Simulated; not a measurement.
# Pr2Fe2O2As2, PBE: a self-consistent calculation at fixed positions

Program: an electronic-structure code (development build), plane waves with its own PAW datasets. The cell is a slab in vacuum. It was generated, and needn't be a real material.

## Input

Lengths are in Å, energies in eV and positions fractional. Keys for the starting density, mixing and convergence are left out.

```yaml
crystal:
  lattice:
    - [4.011707, 0.0, 0.0]
    - [0.027743, -9.497786, 0.0]
    - [0.0, 0.0, 12.455294]
  atoms:
    - { symbol: Pr, position: [0.24374, 0.249113, 0.167156] }
    - { symbol: Pr, position: [0.70351, 0.917856, 0.121462] }
    - { symbol: Fe, position: [0.684476, 0.5342, 0.065676] }
    - { symbol: Fe, position: [0.248155, 0.643946, 0.214564] }
    - { symbol: O, position: [0.765513, 0.133394, 0.237531] }
    - { symbol: O, position: [0.225372, 0.032256, 0.088359] }
    - { symbol: As, position: [0.233154, 0.701804, 0.031603] }
    - { symbol: As, position: [0.796491, 0.48556, 0.25603] }
kpoints:
  mp_grid: { grid: [5, 2, 1], shift: [0.5, 0.0, 0.0] }
magnetization:
  spin_polarized: false
scf:
  occupations: { method: fermi_dirac }
  lower_state_search: "off"
hamiltonian:
  pseudopotentials: { kind: paw }
  xc: pbe
basis:
  ecutwfc: 420
```

## Result

- Free energy: -33677.4700 eV per cell, -4209.6837 eV per atom (its zero depends on the PAW datasets)
- Energy extrapolated to zero smearing: -33676.8912 eV per cell
- Valence electrons: 100
- k-points at the start of the run: 6
- Spin: not polarised

Electrons near each atom are the smooth valence density's integral over a sphere (radii in Å: Pr 1.40, Fe 1.40, O 0.95, As 1.40). The spheres may overlap, only waves up to 11 Å⁻¹ are summed, and the values aren't ionic charges.

| Atom | Electrons |
|---|---|
| Pr 1 | 10.37 |
| Pr 2 | 10.40 |
| Fe 3 | 15.32 |
| Fe 4 | 15.43 |
| O 5 | 5.52 |
| O 6 | 5.64 |
| As 7 | 14.08 |
| As 8 | 14.01 |

Long-wave Fourier components of the smooth valence density, as the integral over the cell of the density times exp(-iG·r), in electrons:

| h k l | d, Å | Re | Im |
|---|---|---|---|
| 0 0 1 | 12.455 | 51.9 | -67.1 |
| 0 1 0 | 9.498 | -23.2 | 16.3 |
| 0 1 1 | 7.553 | -3.62 | 32.0 |
| 0 1 -1 | 7.553 | -10.5 | -0.24 |
| 0 0 2 | 6.228 | -12.2 | -46.5 |
| 0 1 2 | 5.208 | 13.7 | 14.1 |
| 0 1 -2 | 5.208 | 0.07 | 12.4 |
| 0 2 0 | 4.749 | 11.5 | -24.3 |
| 0 2 1 | 4.437 | -12.6 | -21.8 |
| 0 2 -1 | 4.437 | 19.1 | -2.35 |
| 0 0 3 | 4.152 | -8.05 | -3.26 |
| 1 0 0 | 4.012 | -1.05 | -1.82 |
| 1 0 1 | 3.818 | -2.28 | -7.73 |
| 1 0 -1 | 3.818 | -6.31 | -5.06 |

This state isn't known to be the ground state. Spin polarisation was switched off, and a magnetic state may lie much lower.
